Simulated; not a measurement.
# Au2Zn4Cu2, r2SCAN: a self-consistent calculation at fixed positions

Program: an electronic-structure code (development build), plane waves with its own PAW datasets. The cell is a slab in vacuum. It was generated, and needn't be a real material.

## Input

Lengths are in Å, energies in eV and positions fractional. Keys for the starting density, mixing and convergence are left out.

```yaml
crystal:
  lattice:
    - [4.308924, 0.0, 0.0]
    - [-2.169048, -3.724536, 0.0]
    - [0.0, 0.0, 23.19653351]
  atoms:
    - { symbol: Au, position: [0.029954, 0.953763, 0.36643406] }
    - { symbol: Au, position: [0.3716, 0.629492, 0.51906753] }
    - { symbol: Zn, position: [0.372699, 0.615356, 0.40564222] }
    - { symbol: Zn, position: [0.717338, 0.310608, 0.5585215] }
    - { symbol: Zn, position: [0.045939, 0.949657, 0.48039762] }
    - { symbol: Zn, position: [0.379409, 0.63185, 0.63356594] }
    - { symbol: Cu, position: [0.706245, 0.288733, 0.44550476] }
    - { symbol: Cu, position: [0.040993, 0.96157, 0.59797294] }
kpoints:
  mp_grid: { grid: [5, 5, 1], shift: [0.5, 0.5, 0.0] }
magnetization:
  spin_polarized: false
scf:
  occupations: { method: cold, width: 0.2231 }
  lower_state_search: "off"
hamiltonian:
  pseudopotentials: { kind: paw }
  xc: r2scan
efield:
  axis: 3
  dipole_correction: true
basis:
  ecutwfc: 500
```

## Result

- Free energy: -52890.3469 eV per cell, -6611.2934 eV per atom (its zero depends on the PAW datasets)
- Energy extrapolated to zero smearing: -52890.3504 eV per cell
- Valence electrons: 124
- k-points at the start of the run: 13
- Spin: not polarised

Electrons near each atom are the smooth valence density's integral over a sphere (radii in Å: Au 1.40, Zn 1.40, Cu 1.40). The spheres may overlap, only waves up to 11 Å⁻¹ are summed, and the values aren't ionic charges.

| Atom | Electrons |
|---|---|
| Au 1 | 17.81 |
| Au 2 | 18.06 |
| Zn 3 | 11.33 |
| Zn 4 | 11.36 |
| Zn 5 | 11.43 |
| Zn 6 | 11.05 |
| Cu 7 | 18.51 |
| Cu 8 | 18.43 |

Long-wave Fourier components of the smooth valence density, as its integral over the cell times exp(-iG·r), in electrons:

| h k l | d, Å | Re | Im |
|---|---|---|---|
| 0 0 1 | 23.197 | -105 | -2.17 |
| 0 0 2 | 11.598 | 59.4 | 2.35 |
| 0 0 3 | 7.732 | -10.7 | -0.61 |
| 0 0 4 | 5.799 | -19.3 | -0.84 |
| 0 0 5 | 4.639 | 23.5 | -0.25 |
| 0 0 6 | 3.866 | -10.4 | 3.93 |
| 1 -1 0 | 3.736 | 11.8 | 0.08 |
| 0 1 0 | 3.724 | 7.41 | 9.56 |
| 1 0 0 | 3.724 | 8.81 | -7.82 |
| 1 -1 1 | 3.689 | -11.5 | -0.16 |
| 1 -1 -1 | 3.689 | -1.42 | 0.91 |
| 0 1 1 | 3.677 | -7.71 | -9.33 |
| 0 1 -1 | 3.677 | -0.18 | -1.81 |
| 1 0 1 | 3.676 | -1.13 | 0.40 |

This state isn't known to be the ground state.
